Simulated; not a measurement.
# BiAgCs2Br6, PBE: a self-consistent calculation at fixed positions

Program: an electronic-structure code (development build), plane waves with its own PAW datasets. The cell is strained, with displaced atoms. It was generated, and needn't be a real material.

## Input

Lengths are in Å, energies in eV and positions fractional. Keys for the starting density, mixing and convergence are left out.

```yaml
crystal:
  lattice:
    - [0.045168, 5.752572, 5.468936]
    - [6.18545, -0.145401, 5.659506]
    - [5.832343, 5.590034, 0.207707]
  atoms:
    - { symbol: Bi, position: [0.998674, 0.970083, 0.006381] }
    - { symbol: Ag, position: [0.545643, 0.460473, 0.475974] }
    - { symbol: Cs, position: [0.312916, 0.214838, 0.252825] }
    - { symbol: Cs, position: [0.732028, 0.796184, 0.752182] }
    - { symbol: Br, position: [0.203402, 0.732652, 0.275998] }
    - { symbol: Br, position: [0.281638, 0.749721, 0.669385] }
    - { symbol: Br, position: [0.777923, 0.23098, 0.73199] }
    - { symbol: Br, position: [0.710164, 0.298331, 0.282583] }
    - { symbol: Br, position: [0.26007, 0.280398, 0.723954] }
    - { symbol: Br, position: [0.772632, 0.736839, 0.277961] }
kpoints:
  mp_grid: { grid: [3, 3, 3], shift: [0.0, 0.5, 0.5] }
magnetization:
  spin_polarized: false
scf:
  occupations: { method: gaussian, width: 0.0193 }
  lower_state_search: "off"
hamiltonian:
  pseudopotentials: { kind: paw }
  xc: pbe
basis:
  ecutwfc: 420
```

## Result

- Free energy: -48036.3673 eV per cell, -4803.6367 eV per atom (its zero depends on the PAW datasets)
- Energy extrapolated to zero smearing: -48036.3673 eV per cell
- Valence electrons: 94
- k-points at the start of the run: 14
- Spin: not polarised

Electrons near each atom are the smooth valence density's integral over a sphere (radii in Å: Bi 1.40, Ag 1.40, Cs 1.40, Br 1.40). The spheres may overlap, only waves up to 11 Å⁻¹ are summed, and the values aren't ionic charges.

| Atom | Electrons |
|---|---|
| Bi 1 | 12.65 |
| Ag 2 | 18.32 |
| Cs 3 | 6.68 |
| Cs 4 | 6.67 |
| Br 5 | 6.08 |
| Br 6 | 6.02 |
| Br 7 | 6.09 |
| Br 8 | 6.43 |
| Br 9 | 6.10 |
| Br 10 | 6.15 |

Long-wave Fourier components of the smooth valence density, as its integral over the cell times exp(-iG·r), in electrons:

| h k l | d, Å | Re | Im |
|---|---|---|---|
| 0 1 0 | 6.856 | -4.08 | -1.77 |
| 1 1 1 | 6.648 | -6.05 | -0.14 |
| 1 0 0 | 6.560 | -6.70 | 5.35 |
| 0 0 1 | 6.330 | -12.0 | -3.49 |
| 0 1 1 | 5.969 | 27.6 | 9.31 |
| 1 0 1 | 5.738 | 27.1 | -0.28 |
| 1 1 0 | 5.451 | 26.5 | 5.95 |
| 1 -1 0 | 4.250 | 23.5 | -12.0 |
| 1 2 1 | 4.173 | 24.7 | 12.0 |
| 1 1 2 | 4.032 | 26.2 | -0.59 |
| 2 1 1 | 3.963 | 25.2 | -2.89 |
| 0 1 -1 | 3.941 | 24.5 | 0.24 |
| 1 0 -1 | 3.892 | 24.2 | -4.53 |
| 0 2 1 | 3.683 | -1.41 | -5.62 |

This state isn't known to be the ground state.
